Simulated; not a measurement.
# Ta2O6Ag2, PBE: a self-consistent calculation at fixed positions

Program: an electronic-structure code (development build), plane waves with its own PAW datasets. The cell is strained, with displaced atoms. It was generated, and needn't be a real material.

## Input

Lengths are in Å, energies in eV and positions fractional. Keys for the starting density, mixing and convergence are left out.

```yaml
crystal:
  lattice:
    - [5.709603, -0.018707, -0.003942]
    - [-2.871002, 4.921432, 2.9e-05]
    - [0.00754, -3.27657, 4.72584]
  atoms:
    - { symbol: Ta, position: [0.028078, 0.034835, 0.979759] }
    - { symbol: Ta, position: [0.491389, 0.00513, 0.524344] }
    - { symbol: O, position: [0.79122, 0.552985, 0.749195] }
    - { symbol: O, position: [0.237133, 0.062978, 0.753994] }
    - { symbol: O, position: [0.717039, 0.933373, 0.769757] }
    - { symbol: O, position: [0.716303, 0.929025, 0.243999] }
    - { symbol: O, position: [0.23141, 0.506152, 0.227252] }
    - { symbol: O, position: [0.313218, 0.029036, 0.244497] }
    - { symbol: Ag, position: [0.19963, 0.475352, 0.727837] }
    - { symbol: Ag, position: [0.741329, 0.505093, 0.263302] }
kpoints:
  mp_grid: { grid: [4, 5, 4], shift: [0.0, 0.0, 0.5] }
magnetization:
  spin_polarized: false
scf:
  occupations: { method: fermi_dirac }
  lower_state_search: "off"
hamiltonian:
  pseudopotentials: { kind: paw }
  xc: pbe
basis:
  ecutwfc: 420
```

## Result

- Free energy: -38452.1439 eV per cell, -3845.2144 eV per atom (its zero depends on the PAW datasets)
- Energy extrapolated to zero smearing: -38452.1437 eV per cell
- Valence electrons: 100
- k-points at the start of the run: 40
- Spin: not polarised

Electrons near each atom are the smooth valence density's integral over a sphere (radii in Å: Ta 1.40, O 0.95, Ag 1.40). The spheres may overlap, only waves up to 11 Å⁻¹ are summed, and the values aren't ionic charges.

| Atom | Electrons |
|---|---|
| Ta 1 | 12.42 |
| Ta 2 | 11.27 |
| O 3 | 5.69 |
| O 4 | 5.89 |
| O 5 | 5.79 |
| O 6 | 5.58 |
| O 7 | 5.76 |
| O 8 | 5.64 |
| Ag 9 | 17.78 |
| Ag 10 | 17.79 |

Long-wave Fourier components of the smooth valence density, as its integral over the cell times exp(-iG·r), in electrons:

| h k l | d, Å | Re | Im |
|---|---|---|---|
| 0 0 1 | 4.724 | -1.50 | 2.37 |
| 1 -1 0 | 4.675 | 2.18 | -0.11 |
| 1 0 0 | 4.648 | 2.11 | -1.17 |
| 0 1 -1 | 4.642 | 0.79 | -3.67 |
| 1 -1 1 | 4.057 | -2.76 | 2.23 |
| 1 0 -1 | 4.046 | -3.82 | -9.00 |
| 0 1 0 | 4.036 | -4.01 | -0.59 |
| 1 -1 -1 | 2.882 | 28.2 | 0.46 |
| 0 1 -2 | 2.875 | 28.1 | -5.74 |
| 1 0 1 | 2.874 | 27.1 | 6.74 |
| 2 -1 0 | 2.855 | 27.4 | 8.07 |
| 1 -2 1 | 2.849 | 26.6 | 4.81 |
| 1 1 -1 | 2.833 | 25.8 | 5.14 |
| 1 -1 2 | 2.459 | 3.37 | 4.02 |

This state isn't known to be the ground state.
